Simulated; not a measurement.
# Au2ZnIn, PBE with spin-orbit coupling: a self-consistent calculation at fixed positions

Program: an electronic-structure code (development build), plane waves with its own PAW datasets. The cell is a known structure type with other elements put in, then strained and with its atoms displaced. It was generated, and needn't be a real material.

## Input

Lengths are in Å, energies in eV and positions fractional. Keys for the starting density, mixing and convergence are left out.

```yaml
crystal:
  lattice:
    - [0.003457, 3.417411, 3.446849]
    - [3.438182, 0.006085, 3.444221]
    - [3.43134, 3.407941, 0.012927]
  atoms:
    - { symbol: Au, position: [0.173467, 0.304345, 0.178712] }
    - { symbol: Au, position: [0.83489, 0.812523, 0.699393] }
    - { symbol: Zn, position: [0.418926, 0.522013, 0.618208] }
    - { symbol: In, position: [0.875206, 0.037331, 0.05989] }
kpoints:
  mp_grid: { grid: [5, 5, 5], shift: [0.0, 0.5, 0.0] }
magnetization:
  noncollinear: true
  spin_orbit: true
scf:
  occupations: { method: fermi_dirac }
hamiltonian:
  pseudopotentials: { kind: paw_fr }
  xc: pbe
basis:
  ecutwfc: 420
```

## Result

- Free energy: -35291.6145 eV per cell, -8822.9036 eV per atom (its zero depends on the PAW datasets)
- Energy extrapolated to zero smearing: -35291.5910 eV per cell
- Valence electrons: 63
- k-points at the start of the run: 63
- Spin: spinor wavefunctions, with every site's spin moment under 0.01 μB

Electrons near each atom are the smooth valence density's integral over a sphere (radii in Å: Au 1.40, Zn 1.40, In 1.40). The spheres may overlap, only waves up to 11 Å⁻¹ are summed, and the values aren't ionic charges.

| Atom | Electrons |
|---|---|
| Au 1 | 17.97 |
| Au 2 | 17.96 |
| Zn 3 | 11.51 |
| In 4 | 11.55 |

Long-wave Fourier components of the smooth valence density, as its integral over the cell times exp(-iG·r), in electrons:

| h k l | d, Å | Re | Im |
|---|---|---|---|
| 1 1 1 | 3.966 | -15.9 | 5.24 |
| 1 0 0 | 3.961 | 12.0 | 1.45 |
| 0 1 0 | 3.957 | 0.17 | -1.09 |
| 0 0 1 | 3.946 | 3.26 | 3.77 |
| 1 1 0 | 3.439 | -5.18 | 16.3 |
| 0 1 1 | 3.433 | -13.3 | -12.2 |
| 1 0 1 | 3.410 | -4.03 | -6.38 |
| 1 2 1 | 2.433 | 26.6 | -9.57 |
| 2 1 1 | 2.427 | 19.1 | 5.66 |
| 1 0 -1 | 2.426 | 20.1 | 5.82 |
| 1 -1 0 | 2.420 | 24.5 | 15.1 |
| 1 1 2 | 2.418 | 22.6 | -2.50 |
| 0 1 -1 | 2.416 | 25.5 | -7.59 |
| 2 2 1 | 2.076 | 9.52 | -2.06 |

This state isn't known to be the ground state.
